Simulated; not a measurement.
# Tl2Nd2P4K4, r2SCAN: a self-consistent calculation at fixed positions

Program: an electronic-structure code (development build), plane waves with its own PAW datasets. The cell is a known structure type with other elements put in, then strained and with its atoms displaced. It was generated, and needn't be a real material.

## Input

Lengths are in Å, energies in eV and positions fractional. Keys for the starting density, mixing and convergence are left out.

```yaml
crystal:
  lattice:
    - [-0.230498, 0.03116, 6.687338]
    - [6.777343, -0.037822, -0.238132]
    - [3.462484, 7.800146, -3.427467]
  atoms:
    - { symbol: Tl, position: [0.768988, 0.50932, 0.983994] }
    - { symbol: Tl, position: [0.214139, 0.491808, 0.002657] }
    - { symbol: Nd, position: [0.247215, 0.026997, 0.022119] }
    - { symbol: Nd, position: [0.737241, 0.979214, 0.990026] }
    - { symbol: P, position: [0.516897, 0.653953, 0.144252] }
    - { symbol: P, position: [0.403351, 0.418238, 0.84438] }
    - { symbol: P, position: [0.006998, 0.855843, 0.832874] }
    - { symbol: P, position: [0.107296, 0.248505, 0.157925] }
    - { symbol: K, position: [0.84507, 0.432779, 0.640951] }
    - { symbol: K, position: [0.217624, 0.5669, 0.357891] }
    - { symbol: K, position: [0.61352, 0.088851, 0.328664] }
    - { symbol: K, position: [0.280293, 0.922844, 0.641754] }
kpoints:
  mp_grid: { grid: [3, 3, 3], shift: [0.5, 0.5, 0.5] }
magnetization:
  spin_polarized: false
scf:
  occupations: { method: methfessel_paxton, width: 0.0212 }
  lower_state_search: standard
hamiltonian:
  pseudopotentials: { kind: paw }
  xc: r2scan
basis:
  ecutwfc: 500
```

## Result

- Free energy: -46807.3824 eV per cell, -3900.6152 eV per atom (its zero depends on the PAW datasets)
- Energy extrapolated to zero smearing: -46807.3824 eV per cell
- Valence electrons: 110
- k-points at the start of the run: 14
- Spin: not polarised

Electrons near each atom are the smooth valence density's integral over a sphere (radii in Å: Tl 1.40, Nd 1.40, P 1.39, K 1.40). The spheres may overlap, only waves up to 11 Å⁻¹ are summed, and the values aren't ionic charges.

| Atom | Electrons |
|---|---|
| Tl 1 | 11.54 |
| Tl 2 | 12.08 |
| Nd 3 | 11.87 |
| Nd 4 | 11.61 |
| P 5 | 4.63 |
| P 6 | 4.63 |
| P 7 | 4.69 |
| P 8 | 5.28 |
| K 9 | 7.83 |
| K 10 | 7.86 |
| K 11 | 7.86 |
| K 12 | 7.87 |

Long-wave Fourier components of the smooth valence density, as its integral over the cell times exp(-iG·r), in electrons:

| h k l | d, Å | Re | Im |
|---|---|---|---|
| 0 0 1 | 7.834 | 38.8 | -0.50 |
| 0 1 0 | 6.234 | -3.37 | -0.28 |
| 0 1 1 | 6.187 | -3.89 | -1.35 |
| 1 0 0 | 6.160 | 1.55 | -8.13 |
| 1 0 -1 | 6.122 | 6.10 | -6.64 |
| 1 -1 -1 | 4.926 | -0.13 | 1.53 |
| 1 1 0 | 4.595 | -4.39 | -0.64 |
| 1 -1 0 | 4.196 | -10.1 | 0.25 |
| 0 1 -1 | 4.155 | 2.55 | 0.68 |
| 1 -1 -2 | 4.144 | 11.6 | -0.55 |
| 1 0 1 | 4.130 | -0.89 | 7.00 |
| 0 1 2 | 4.113 | -2.58 | -2.16 |
| 1 0 -2 | 4.096 | 7.27 | 5.03 |
| 1 1 -1 | 3.965 | -16.2 | -3.95 |

This state isn't known to be the ground state.
